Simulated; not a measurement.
# Be5Pd, PBE: a self-consistent calculation at fixed positions

Program: an electronic-structure code (development build), plane waves with its own PAW datasets. The cell is a known structure type with other elements put in, at an estimated volume. It was generated, and needn't be a real material.

## Input

Lengths are in Å, energies in eV and positions fractional. Keys for the starting density, mixing and convergence are left out.

```yaml
crystal:
  lattice:
    - [0.0, 2.96491367, 2.96491367]
    - [2.96491367, 0.0, 2.96491367]
    - [2.96491367, 2.96491367, 0.0]
  atoms:
    - { symbol: Be, position: [0.625, 0.625, 0.625] }
    - { symbol: Be, position: [0.125, 0.625, 0.625] }
    - { symbol: Be, position: [0.625, 0.625, 0.125] }
    - { symbol: Be, position: [0.625, 0.125, 0.625] }
    - { symbol: Pd, position: [0.0, 0.0, 0.0] }
    - { symbol: Be, position: [0.25, 0.25, 0.25] }
kpoints:
  mp_grid: { grid: [5, 5, 5], shift: [0.0, 0.0, 0.0] }
magnetization:
  spin_polarized: false
scf:
  occupations: { method: cold, width: 0.0478 }
  lower_state_search: "off"
hamiltonian:
  pseudopotentials: { kind: paw }
  xc: pbe
basis:
  ecutwfc: 420
```

## Result

- Free energy: -7438.5026 eV per cell, -1239.7504 eV per atom (its zero depends on the PAW datasets)
- Energy extrapolated to zero smearing: -7438.5026 eV per cell
- Valence electrons: 28
- k-points at the start of the run: 10
- Spin: not polarised

Electrons near each atom are the smooth valence density's integral over a sphere (radii in Å: Be 1.31, Pd 1.40). The spheres may overlap, only waves up to 11 Å⁻¹ are summed, and the values aren't ionic charges.

| Atom | Electrons |
|---|---|
| Be 1 | 2.58 |
| Be 2 | 2.58 |
| Be 3 | 2.58 |
| Be 4 | 2.58 |
| Pd 5 | 17.67 |
| Be 6 | 2.00 |

Long-wave Fourier components of the smooth valence density, as its integral over the cell times exp(-iG·r), in electrons:

| h k l | d, Å | Re | Im |
|---|---|---|---|
| 0 0 1 | 3.424 | 11.5 | 0.44 |
| 0 1 0 | 3.424 | 11.5 | 0.44 |
| 1 0 0 | 3.424 | 11.5 | 0.44 |
| 1 1 1 | 3.424 | 11.5 | -0.44 |
| 0 1 1 | 2.965 | 11.0 | 0.00 |
| 1 0 1 | 2.965 | 11.0 | 0.00 |
| 1 1 0 | 2.965 | 11.0 | 0.00 |
| 0 1 -1 | 2.096 | 7.97 | 0.00 |
| 1 0 -1 | 2.096 | 7.97 | 0.00 |
| 1 1 2 | 2.096 | 7.97 | 0.00 |
| 1 2 1 | 2.096 | 7.97 | 0.00 |
| 1 -1 0 | 2.096 | 7.97 | 0.00 |
| 2 1 1 | 2.096 | 7.97 | 0.00 |
| 0 1 2 | 1.788 | 5.98 | -0.08 |

This state isn't known to be the ground state.
